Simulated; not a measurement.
# KCdO6N3PbAs3Cs, r2SCAN: a self-consistent calculation at fixed positions

Program: an electronic-structure code (development build), plane waves with its own PAW datasets. The cell is a stack of two films. It was generated, and needn't be a real material.

## Input

Lengths are in Å, energies in eV and positions fractional. Keys for the starting density, mixing and convergence are left out.

```yaml
crystal:
  lattice:
    - [5.355432, 0.012931, 0.00516]
    - [-0.019359, 5.293001, 0.014395]
    - [0.010913, 0.030515, 11.13911]
  atoms:
    - { symbol: K, position: [0.401488, 0.00155, 0.409727] }
    - { symbol: Cd, position: [0.880776, 0.476938, 0.145823] }
    - { symbol: O, position: [0.680889, 0.526693, 0.428867] }
    - { symbol: O, position: [0.449572, 0.296375, 0.172954] }
    - { symbol: O, position: [0.928643, 0.057469, 0.05925] }
    - { symbol: "N", position: [0.878756, 0.535281, 0.372049] }
    - { symbol: "N", position: [0.327076, 0.499843, 0.178024] }
    - { symbol: "N", position: [0.939772, 0.932898, 0.155582] }
    - { symbol: O, position: [0.081714, 0.526159, 0.42799] }
    - { symbol: O, position: [0.450762, 0.687469, 0.175709] }
    - { symbol: O, position: [0.923275, 0.049018, 0.252798] }
    - { symbol: Pb, position: [0.808551, 0.436535, 0.645905] }
    - { symbol: As, position: [0.811898, 0.937943, 0.644301] }
    - { symbol: As, position: [0.81469, 0.439368, 0.875096] }
    - { symbol: As, position: [0.312455, 0.434914, 0.644276] }
    - { symbol: Cs, position: [0.313672, 0.937496, 0.874623] }
kpoints:
  mp_grid: { grid: [4, 4, 2], shift: [0.5, 0.5, 0.0] }
magnetization:
  spin_polarized: false
scf:
  occupations: { method: fermi_dirac, width: 0.0209 }
  lower_state_search: "off"
hamiltonian:
  pseudopotentials: { kind: paw }
  xc: r2scan
total_charge: -1
basis:
  ecutwfc: 500
```

## Result

- Free energy: -46558.0579 eV per cell, -2909.8786 eV per atom (its zero depends on the PAW datasets)
- Energy extrapolated to zero smearing: -46558.0500 eV per cell
- Valence electrons: 149
- k-points at the start of the run: 16
- Spin: not polarised

Electrons near each atom are the smooth valence density's integral over a sphere (radii in Å: K 1.40, Cd 1.40, O 0.95, N 1.02, Pb 1.40, As 1.40, Cs 1.40). The spheres may overlap, only waves up to 11 Å⁻¹ are summed, and the values aren't ionic charges.

| Atom | Electrons |
|---|---|
| K 1 | 7.80 |
| Cd 2 | 18.57 |
| O 3 | 6.03 |
| O 4 | 5.96 |
| O 5 | 5.96 |
| N 6 | 6.11 |
| N 7 | 6.24 |
| N 8 | 6.03 |
| O 9 | 5.97 |
| O 10 | 6.11 |
| O 11 | 5.97 |
| Pb 12 | 12.24 |
| As 13 | 14.00 |
| As 14 | 13.95 |
| As 15 | 13.95 |
| Cs 16 | 6.73 |

Long-wave Fourier components of the smooth valence density, as its integral over the cell times exp(-iG·r), in electrons:

| h k l | d, Å | Re | Im |
|---|---|---|---|
| 0 0 1 | 11.139 | -3.68 | -5.66 |
| 0 0 2 | 5.569 | -16.3 | -34.2 |
| 1 0 0 | 5.355 | 20.5 | 28.9 |
| 0 1 0 | 5.293 | -35.1 | -8.82 |
| 1 0 1 | 4.830 | 4.66 | 0.92 |
| 1 0 -1 | 4.823 | 12.9 | 8.76 |
| 0 1 1 | 4.791 | 4.46 | -2.16 |
| 0 1 -1 | 4.771 | -2.91 | -5.41 |
| 1 0 2 | 3.864 | 8.02 | -10.9 |
| 1 0 -2 | 3.857 | -9.07 | 5.69 |
| 0 1 2 | 3.847 | -0.76 | 11.9 |
| 0 1 -2 | 3.826 | 9.55 | -7.65 |
| 1 -1 0 | 3.767 | -7.14 | -8.31 |
| 1 1 0 | 3.762 | -3.50 | -12.4 |

This state isn't known to be the ground state.
